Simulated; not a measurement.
# NbO2Ag2, PBE: a self-consistent calculation at fixed positions

Program: an electronic-structure code (development build), plane waves with its own PAW datasets. The cell is a slab in vacuum. It was generated, and needn't be a real material.

## Input

Lengths are in Å, energies in eV and positions fractional. Keys for the starting density, mixing and convergence are left out.

```yaml
crystal:
  lattice:
    - [5.92541, 0.0, 0.0]
    - [-0.80485, -3.044245, 0.0]
    - [0.0, 0.0, 16.913806]
  atoms:
    - { symbol: Nb, position: [0.181357, 0.115851, 0.127601] }
    - { symbol: O, position: [0.943158, 0.531614, 0.154613] }
    - { symbol: O, position: [0.412893, 0.725816, 0.088611] }
    - { symbol: Ag, position: [0.759346, 0.412643, 0.029797] }
    - { symbol: Ag, position: [0.598945, 0.893588, 0.213818] }
kpoints:
  mp_grid: { grid: [3, 6, 1], shift: [0.0, 0.5, 0.0] }
magnetization:
  spin_polarized: false
scf:
  occupations: { method: fermi_dirac }
  lower_state_search: "off"
hamiltonian:
  pseudopotentials: { kind: paw }
  xc: pbe
basis:
  ecutwfc: 420
```

## Result

- Free energy: -20865.4298 eV per cell, -4173.0860 eV per atom (its zero depends on the PAW datasets)
- Energy extrapolated to zero smearing: -20865.3592 eV per cell
- Valence electrons: 63
- k-points at the start of the run: 9
- Spin: not polarised

Electrons near each atom are the smooth valence density's integral over a sphere (radii in Å: Nb 1.40, O 0.95, Ag 1.40). The spheres may overlap, only waves up to 11 Å⁻¹ are summed, and the values aren't ionic charges.

| Atom | Electrons |
|---|---|
| Nb 1 | 11.16 |
| O 2 | 5.58 |
| O 3 | 5.56 |
| Ag 4 | 17.83 |
| Ag 5 | 17.84 |

Long-wave Fourier components of the smooth valence density, as its integral over the cell times exp(-iG·r), in electrons:

| h k l | d, Å | Re | Im |
|---|---|---|---|
| 0 0 1 | 16.914 | 39.8 | -38.9 |
| 0 0 2 | 8.457 | 0.65 | -36.7 |
| 1 0 0 | 5.729 | -7.83 | 16.0 |
| 0 0 3 | 5.638 | -9.99 | -9.63 |
| 1 0 1 | 5.426 | 5.67 | 18.7 |
| 1 0 -1 | 5.426 | -6.00 | 2.47 |
| 1 0 2 | 4.743 | 9.10 | 5.68 |
| 1 0 -2 | 4.743 | 8.10 | 4.06 |
| 0 0 4 | 4.229 | 4.76 | 1.63 |
| 1 0 3 | 4.018 | -4.60 | 2.33 |
| 1 0 -3 | 4.018 | 7.80 | 20.5 |
| 1 0 4 | 3.402 | -9.77 | 19.0 |
| 1 0 -4 | 3.402 | -10.6 | 25.0 |
| 0 0 5 | 3.383 | 12.0 | -8.10 |

This state isn't known to be the ground state.
